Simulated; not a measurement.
# Cd4Ti4F4Pb, PBEsol: a self-consistent calculation at fixed positions

Program: an electronic-structure code (development build), plane waves with its own PAW datasets. The cell is a stack of two films. It was generated, and needn't be a real material.

## Input

Lengths are in Å, energies in eV and positions fractional. Keys for the starting density, mixing and convergence are left out.

```yaml
crystal:
  lattice:
    - [4.107774, 0.002986, 0.004337]
    - [0.003063, 4.102891, 0.031066]
    - [0.013511, 0.094347, 12.55119]
  atoms:
    - { symbol: Cd, position: [0.396011, 0.170197, 0.095101] }
    - { symbol: Cd, position: [0.439748, 0.659317, 0.248349] }
    - { symbol: Cd, position: [0.396966, 0.143128, 0.389666] }
    - { symbol: Cd, position: [0.393886, 0.642108, 0.548885] }
    - { symbol: Ti, position: [0.90411, 0.60737, 0.074524] }
    - { symbol: Ti, position: [0.914789, 0.143589, 0.224326] }
    - { symbol: Ti, position: [0.919209, 0.66438, 0.393141] }
    - { symbol: Ti, position: [0.892596, 0.129117, 0.547979] }
    - { symbol: F, position: [0.273567, 0.43626, 0.747295] }
    - { symbol: F, position: [0.791228, 0.894001, 0.742247] }
    - { symbol: F, position: [0.77302, 0.391962, 0.898414] }
    - { symbol: F, position: [0.243229, 0.89334, 0.922046] }
    - { symbol: Pb, position: [0.232178, 0.392891, 0.915607] }
kpoints:
  mp_grid: { grid: [5, 5, 2], shift: [0.5, 0.0, 0.5] }
magnetization:
  spin_polarized: false
scf:
  occupations: { method: fermi_dirac }
  lower_state_search: "off"
hamiltonian:
  pseudopotentials: { kind: paw }
  xc: pbesol
total_charge: 1
basis:
  ecutwfc: 420
```

## Result

- Free energy: -57593.9695 eV per cell, -4430.3053 eV per atom (its zero depends on the PAW datasets)
- Energy extrapolated to zero smearing: -57593.7999 eV per cell
- Valence electrons: 169
- k-points at the start of the run: 25
- Spin: not polarised

Electrons near each atom are the smooth valence density's integral over a sphere (radii in Å: Cd 1.40, Ti 1.40, F 0.96, Pb 1.40). The spheres may overlap, only waves up to 11 Å⁻¹ are summed, and the values aren't ionic charges.

| Atom | Electrons |
|---|---|
| Cd 1 | 19.20 |
| Cd 2 | 19.14 |
| Cd 3 | 19.11 |
| Cd 4 | 18.81 |
| Ti 5 | 10.85 |
| Ti 6 | 10.99 |
| Ti 7 | 10.92 |
| Ti 8 | 10.55 |
| F 9 | 6.60 |
| F 10 | 6.49 |
| F 11 | 6.78 |
| F 12 | 6.77 |
| Pb 13 | 12.61 |

Long-wave Fourier components of the smooth valence density, as its integral over the cell times exp(-iG·r), in electrons:

| h k l | d, Å | Re | Im |
|---|---|---|---|
| 0 0 1 | 12.550 | -2.45 | -29.3 |
| 0 0 2 | 6.275 | 11.5 | 4.00 |
| 0 0 3 | 4.183 | -11.0 | 5.75 |
| 1 0 0 | 4.108 | -19.8 | -25.1 |
| 0 1 0 | 4.103 | -9.15 | -5.40 |
| 0 1 1 | 3.917 | -7.35 | -22.2 |
| 1 0 1 | 3.906 | 5.23 | 10.4 |
| 1 0 -1 | 3.901 | 10.3 | -17.6 |
| 0 1 -1 | 3.882 | -3.45 | -6.83 |
| 0 1 2 | 3.458 | 2.06 | -9.40 |
| 1 0 2 | 3.440 | 8.16 | -5.11 |
| 1 0 -2 | 3.433 | -3.87 | -12.4 |
| 0 1 -2 | 3.410 | -4.95 | -5.00 |
| 0 0 4 | 3.138 | -3.96 | -6.78 |

This state isn't known to be the ground state.
